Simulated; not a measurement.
# Bi2K4O8, r2SCAN: a self-consistent calculation at fixed positions

Program: an electronic-structure code (development build), plane waves with its own PAW datasets. The cell is a known structure type with other elements put in, then strained and with its atoms displaced. It was generated, and needn't be a real material.

## Input

Lengths are in Å, energies in eV and positions fractional. Keys for the starting density, mixing and convergence are left out.

```yaml
crystal:
  lattice:
    - [-0.00137, 6.30233, 0.000181]
    - [6.404936, -3.152556, -0.000412]
    - [3.3961, -0.00094, -7.044251]
  atoms:
    - { symbol: Bi, position: [0.146735, 0.334575, 0.786092] }
    - { symbol: Bi, position: [0.811618, 0.649376, 0.222417] }
    - { symbol: K, position: [0.818847, 0.674085, 0.747535] }
    - { symbol: K, position: [0.148937, 0.279776, 0.288814] }
    - { symbol: K, position: [0.520168, 0.014558, 0.771405] }
    - { symbol: K, position: [0.50953, 0.992909, 0.237273] }
    - { symbol: O, position: [0.320204, 0.665301, 0.616975] }
    - { symbol: O, position: [0.666671, 0.320421, 0.381417] }
    - { symbol: O, position: [0.100994, 0.182501, 0.639954] }
    - { symbol: O, position: [0.908153, 0.817876, 0.360893] }
    - { symbol: O, position: [0.379663, 0.291424, 0.908848] }
    - { symbol: O, position: [0.079856, 0.688587, 0.08737] }
    - { symbol: O, position: [0.619675, 0.699671, 0.077264] }
    - { symbol: O, position: [0.912751, 0.298726, 0.907015] }
kpoints:
  mp_grid: { grid: [3, 3, 3], shift: [0.0, 0.5, 0.0] }
magnetization:
  spin_polarized: false
scf:
  occupations: { method: fermi_dirac, width: 0.055 }
  lower_state_search: "off"
hamiltonian:
  pseudopotentials: { kind: paw }
  xc: r2scan
basis:
  ecutwfc: 500
```

## Result

- Free energy: -35526.5370 eV per cell, -2537.6098 eV per atom (its zero depends on the PAW datasets)
- Energy extrapolated to zero smearing: -35526.4313 eV per cell
- Valence electrons: 114
- k-points at the start of the run: 14
- Spin: not polarised

Electrons near each atom are the smooth valence density's integral over a sphere (radii in Å: Bi 1.40, K 1.40, O 0.95). The spheres may overlap, only waves up to 11 Å⁻¹ are summed, and the values aren't ionic charges.

| Atom | Electrons |
|---|---|
| Bi 1 | 14.91 |
| Bi 2 | 14.46 |
| K 3 | 7.83 |
| K 4 | 7.83 |
| K 5 | 7.81 |
| K 6 | 7.81 |
| O 7 | 5.59 |
| O 8 | 5.62 |
| O 9 | 5.76 |
| O 10 | 5.72 |
| O 11 | 5.72 |
| O 12 | 5.68 |
| O 13 | 5.87 |
| O 14 | 6.06 |

Long-wave Fourier components of the smooth valence density, as its integral over the cell times exp(-iG·r), in electrons:

| h k l | d, Å | Re | Im |
|---|---|---|---|
| 0 0 1 | 7.044 | 8.58 | 0.64 |
| 0 1 1 | 5.890 | 13.7 | 0.07 |
| 0 1 0 | 5.769 | -11.0 | -2.17 |
| 1 -1 0 | 5.532 | 10.0 | 1.07 |
| 1 0 0 | 5.530 | 10.0 | 3.33 |
| 1 -1 -1 | 4.871 | 18.8 | 1.23 |
| 1 0 1 | 4.870 | 17.6 | 3.17 |
| 1 -1 1 | 3.968 | -19.2 | -1.53 |
| 1 0 -1 | 3.967 | -18.4 | 0.53 |
| 0 1 2 | 3.837 | 24.0 | 2.20 |
| 0 1 -1 | 3.738 | -21.5 | 1.96 |
| 0 0 2 | 3.522 | -30.3 | 4.62 |
| 1 -2 -1 | 3.517 | -9.79 | -0.04 |
| 1 1 1 | 3.516 | -8.03 | -1.56 |

This state isn't known to be the ground state.
